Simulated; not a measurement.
# S6Ba2MoMn, a composed functional: a self-consistent calculation at fixed positions

Program: an electronic-structure code (development build), plane waves with its own PAW datasets. The cell is a known structure type with other elements put in, at an estimated volume. It was generated, and needn't be a real material.

## Input

Lengths are in Å, energies in eV and positions fractional. Keys for the starting density, mixing and convergence are left out.

```yaml
crystal:
  lattice:
    - [0.0, 4.74521, 4.74521]
    - [4.74521, 0.0, 4.74521]
    - [4.74521, 4.74521, 0.0]
  atoms:
    - { symbol: S, position: [0.736, 0.264, 0.264] }
    - { symbol: S, position: [0.264, 0.736, 0.264] }
    - { symbol: S, position: [0.264, 0.736, 0.736] }
    - { symbol: S, position: [0.736, 0.264, 0.736] }
    - { symbol: S, position: [0.264, 0.264, 0.736] }
    - { symbol: S, position: [0.736, 0.736, 0.264] }
    - { symbol: Ba, position: [0.25, 0.25, 0.25] }
    - { symbol: Ba, position: [0.75, 0.75, 0.75] }
    - { symbol: Mo, position: [0.5, 0.5, 0.5] }
    - { symbol: Mn, position: [0.0, 0.0, 0.0] }
kpoints:
  mp_grid: { grid: [4, 4, 4], shift: [0.0, 0.0, 0.0] }
magnetization:
  spin_polarized: false
scf:
  occupations: { method: fermi_dirac }
  lower_state_search: "off"
hamiltonian:
  pseudopotentials: { kind: paw }
  xc: { exchange: { slater: 0.61, rpw86: 0.39 }, correlation: vwn5 }
basis:
  ecutwfc: 420
```

## Result

- Free energy: -25967.0638 eV per cell, -2596.7064 eV per atom (its zero depends on the PAW datasets)
- Energy extrapolated to zero smearing: -25966.9106 eV per cell
- Valence electrons: 85
- k-points at the start of the run: 8
- Spin: not polarised

Electrons near each atom are the smooth valence density's integral over a sphere (radii in Å: S 1.32, Ba 1.40, Mo 1.40, Mn 1.40). The spheres may overlap, only waves up to 11 Å⁻¹ are summed, and the values aren't ionic charges.

| Atom | Electrons |
|---|---|
| S 1 | 5.50 |
| S 2 | 5.50 |
| S 3 | 5.50 |
| S 4 | 5.50 |
| S 5 | 5.50 |
| S 6 | 5.50 |
| Ba 7 | 7.33 |
| Ba 8 | 7.33 |
| Mo 9 | 13.40 |
| Mn 10 | 14.25 |

Long-wave Fourier components of the smooth valence density, as its integral over the cell times exp(-iG·r), in electrons:

| h k l | d, Å | Re | Im |
|---|---|---|---|
| 0 0 1 | 5.479 | -0.69 | 0.00 |
| 0 1 0 | 5.479 | -0.69 | 0.00 |
| 1 0 0 | 5.479 | -0.69 | 0.00 |
| 1 1 1 | 5.479 | -0.69 | 0.00 |
| 0 1 1 | 4.745 | 20.0 | 0.00 |
| 1 0 1 | 4.745 | 20.0 | 0.00 |
| 1 1 0 | 4.745 | 20.0 | 0.00 |
| 0 1 -1 | 3.355 | 21.5 | 0.00 |
| 1 0 -1 | 3.355 | 21.5 | 0.00 |
| 1 1 2 | 3.355 | 21.5 | 0.00 |
| 1 2 1 | 3.355 | 21.5 | 0.00 |
| 1 -1 0 | 3.355 | 21.5 | 0.00 |
| 2 1 1 | 3.355 | 21.5 | 0.00 |
| 0 1 2 | 2.861 | 3.21 | 0.00 |

This state isn't known to be the ground state.
